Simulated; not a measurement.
# ScLiSi6Pd2, PBE: a self-consistent calculation at fixed positions

Program: an electronic-structure code (development build), plane waves with its own PAW datasets. The cell is a crystal's, with a point defect. It was generated, and needn't be a real material.

## Input

Lengths are in Å, energies in eV and positions fractional. Keys for the starting density, mixing and convergence are left out.

```yaml
crystal:
  lattice:
    - [0.011752, 8.379904, 0.023505]
    - [4.177736, 0.005876, 0.002431]
    - [2.088716, 2.082974, -5.331048]
  atoms:
    - { symbol: Sc, position: [0.302537, 0.623511, 0.733594] }
    - { symbol: Li, position: [0.811254, 0.66424, 0.732697] }
    - { symbol: Si, position: [0.380469, 0.244784, 0.506324] }
    - { symbol: Si, position: [0.882685, 0.25456, 0.494981] }
    - { symbol: Si, position: [0.120455, 0.764542, 0.514892] }
    - { symbol: Si, position: [0.639625, 0.7305, 0.492696] }
    - { symbol: Pd, position: [0.00039, 0.008937, 0.001717] }
    - { symbol: Pd, position: [0.496802, 0.004044, 0.98486] }
    - { symbol: Si, position: [0.192111, 0.381741, 0.21858] }
    - { symbol: Si, position: [0.68943, 0.398101, 0.221712] }
kpoints:
  mp_grid: { grid: [3, 5, 4], shift: [0.0, 0.0, 0.5] }
magnetization:
  spin_polarized: false
scf:
  occupations: { method: fermi_dirac, width: 0.0399 }
hamiltonian:
  pseudopotentials: { kind: paw }
  xc: pbe
basis:
  ecutwfc: 420
```

## Result

- Free energy: -20095.9320 eV per cell, -2009.5932 eV per atom (its zero depends on the PAW datasets)
- Energy extrapolated to zero smearing: -20095.9150 eV per cell
- Valence electrons: 74
- k-points at the start of the run: 30
- Spin: not polarised

Electrons near each atom are the smooth valence density's integral over a sphere (radii in Å: Sc 1.40, Li 1.40, Si 1.40, Pd 1.40). The spheres may overlap, only waves up to 11 Å⁻¹ are summed, and the values aren't ionic charges.

| Atom | Electrons |
|---|---|
| Sc 1 | 10.05 |
| Li 2 | 3.18 |
| Si 3 | 3.36 |
| Si 4 | 3.10 |
| Si 5 | 3.27 |
| Si 6 | 3.18 |
| Pd 7 | 16.93 |
| Pd 8 | 16.93 |
| Si 9 | 3.22 |
| Si 10 | 3.17 |

Long-wave Fourier components of the smooth valence density, as its integral over the cell times exp(-iG·r), in electrons:

| h k l | d, Å | Re | Im |
|---|---|---|---|
| 1 0 0 | 7.816 | -1.95 | -7.08 |
| 1 0 1 | 5.410 | 6.66 | -3.41 |
| 0 0 1 | 5.338 | 20.3 | 7.72 |
| 2 0 0 | 3.908 | 17.3 | 4.25 |
| 2 0 1 | 3.893 | 19.1 | -4.45 |
| 0 1 0 | 3.892 | 18.1 | 3.78 |
| 0 1 1 | 3.889 | 18.1 | -4.90 |
| 1 0 -1 | 3.813 | -5.37 | 3.07 |
| 1 1 1 | 3.685 | -3.90 | 2.45 |
| 1 -1 0 | 3.678 | -1.41 | 4.58 |
| 1 1 0 | 3.318 | 4.12 | 1.85 |
| 1 -1 -1 | 3.309 | 4.35 | 3.35 |
| 2 1 1 | 2.962 | 29.0 | 2.17 |
| 2 -1 0 | 2.954 | 29.1 | 3.05 |

This state isn't known to be the ground state.
